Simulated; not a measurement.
# Ag4In2La2, r2SCAN: a self-consistent calculation at fixed positions

Program: an electronic-structure code (development build), plane waves with its own PAW datasets. The cell is strained, with displaced atoms. It was generated, and needn't be a real material.

## Input

Lengths are in Å, energies in eV and positions fractional. Keys for the starting density, mixing and convergence are left out.

```yaml
crystal:
  lattice:
    - [-3.447399, 6.868747, 3.631072]
    - [3.44788, 0.044871, 3.541811]
    - [3.51935, 3.483649, -0.0266]
  atoms:
    - { symbol: Ag, position: [0.108839, 0.378306, 0.26607] }
    - { symbol: Ag, position: [0.622309, 0.925112, 0.243199] }
    - { symbol: Ag, position: [0.36703, 0.124381, 0.7618] }
    - { symbol: Ag, position: [0.869521, 0.616713, 0.765225] }
    - { symbol: In, position: [0.991641, 0.001398, 0.01641] }
    - { symbol: In, position: [0.49053, 0.505708, 0.017197] }
    - { symbol: La, position: [0.249384, 0.775016, 0.503256] }
    - { symbol: La, position: [0.76468, 0.257397, 0.496785] }
kpoints:
  mp_grid: { grid: [3, 4, 5], shift: [0.0, 0.5, 0.0] }
magnetization:
  spin_polarized: false
scf:
  occupations: { method: gaussian, width: 0.1176 }
  lower_state_search: "off"
hamiltonian:
  pseudopotentials: { kind: paw }
  xc: r2scan
basis:
  ecutwfc: 500
```

## Result

- Free energy: -54171.3630 eV per cell, -6771.4204 eV per atom (its zero depends on the PAW datasets)
- Energy extrapolated to zero smearing: -54171.3524 eV per cell
- Valence electrons: 124
- k-points at the start of the run: 30
- Spin: not polarised

Electrons near each atom are the smooth valence density's integral over a sphere (radii in Å: Ag 1.40, In 1.40, La 1.40). The spheres may overlap, only waves up to 11 Å⁻¹ are summed, and the values aren't ionic charges.

| Atom | Electrons |
|---|---|
| Ag 1 | 18.23 |
| Ag 2 | 18.18 |
| Ag 3 | 18.18 |
| Ag 4 | 18.21 |
| In 5 | 11.55 |
| In 6 | 11.51 |
| La 7 | 8.29 |
| La 8 | 8.33 |

Long-wave Fourier components of the smooth valence density, as the integral over the cell of the density times exp(-iG·r), in electrons:

| h k l | d, Å | Re | Im |
|---|---|---|---|
| 1 0 0 | 8.096 | 2.11 | 0.82 |
| 0 1 0 | 4.250 | 2.82 | -4.02 |
| 0 1 1 | 4.210 | -2.55 | -1.17 |
| 1 0 1 | 4.200 | -0.58 | 0.99 |
| 0 0 1 | 4.091 | 8.38 | -2.02 |
| 1 1 1 | 4.051 | 10.6 | -0.09 |
| 2 0 0 | 4.048 | 7.82 | 3.39 |
| 1 -1 0 | 3.981 | 0.64 | -0.12 |
| 1 1 0 | 3.577 | -28.1 | 0.08 |
| 1 -1 -1 | 3.482 | -28.0 | -6.14 |
| 2 0 1 | 3.447 | -28.6 | -3.23 |
| 1 0 -1 | 3.274 | -2.92 | 1.96 |
| 2 1 1 | 3.229 | -2.99 | 3.36 |
| 2 -1 0 | 3.142 | -0.52 | -1.91 |

This state isn't known to be the ground state.
